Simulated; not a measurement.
# La2Co2AlH, PBEsol: a self-consistent calculation at fixed positions

Program: an electronic-structure code (development build), plane waves with its own PAW datasets. The cell is a known structure type with other elements put in, at an estimated volume. It was generated, and needn't be a real material.

## Input

Lengths are in Å, energies in eV and positions fractional. Keys for the starting density, mixing and convergence are left out.

```yaml
crystal:
  lattice:
    - [-2.102161, 3.07283, 4.567469]
    - [4.204322, 0.0, 0.0]
    - [2.102161, 3.07283, -4.567469]
  atoms:
    - { symbol: La, position: [0.18923, 0.68923, 0.81077] }
    - { symbol: La, position: [0.81077, 0.31077, 0.18923] }
    - { symbol: Co, position: [0.29332, 0.0, 0.29332] }
    - { symbol: Co, position: [0.70668, 0.0, 0.70668] }
    - { symbol: Al, position: [0.5, 0.5, 0.5] }
    - { symbol: H, position: [0.0, 0.0, 0.0] }
kpoints:
  mp_grid: { grid: [4, 5, 4], shift: [0.5, 0.5, 0.5] }
magnetization:
  spin_polarized: false
scf:
  occupations: { method: fermi_dirac }
  lower_state_search: "off"
hamiltonian:
  pseudopotentials: { kind: paw }
  xc: pbesol
basis:
  ecutwfc: 420
```

## Result

- Free energy: -23050.3060 eV per cell, -3841.7177 eV per atom (its zero depends on the PAW datasets)
- Energy extrapolated to zero smearing: -23050.2063 eV per cell
- Valence electrons: 60
- k-points at the start of the run: 26
- Spin: not polarised

Electrons near each atom are the smooth valence density's integral over a sphere (radii in Å: La 1.40, Co 1.39, Al 1.40, H 0.66). The spheres may overlap, only waves up to 11 Å⁻¹ are summed, and the values aren't ionic charges.

| Atom | Electrons |
|---|---|
| La 1 | 8.20 |
| La 2 | 8.20 |
| Co 3 | 16.67 |
| Co 4 | 16.67 |
| Al 5 | 2.25 |
| H 6 | 0.65 |

Long-wave Fourier components of the smooth valence density, as its integral over the cell times exp(-iG·r), in electrons:

| h k l | d, Å | Re | Im |
|---|---|---|---|
| 0 0 1 | 5.099 | -3.59 | 0.00 |
| 1 0 0 | 5.099 | -3.59 | 0.00 |
| 1 0 -1 | 4.567 | 22.3 | 0.00 |
| 0 1 0 | 3.819 | 23.5 | 0.00 |
| 1 -1 -1 | 3.819 | 23.5 | 0.00 |
| 0 1 1 | 3.470 | -15.7 | 0.00 |
| 1 -1 0 | 3.470 | -15.7 | 0.00 |
| 1 0 1 | 3.073 | -12.4 | 0.00 |
| 0 1 -1 | 2.763 | -0.59 | 0.00 |
| 1 1 0 | 2.763 | -0.59 | 0.00 |
| 1 -1 -2 | 2.763 | -0.59 | 0.00 |
| 2 -1 -1 | 2.763 | -0.59 | 0.00 |
| 1 0 -2 | 2.728 | -12.2 | 0.00 |
| 2 0 -1 | 2.728 | -12.2 | 0.00 |

This state isn't known to be the ground state.
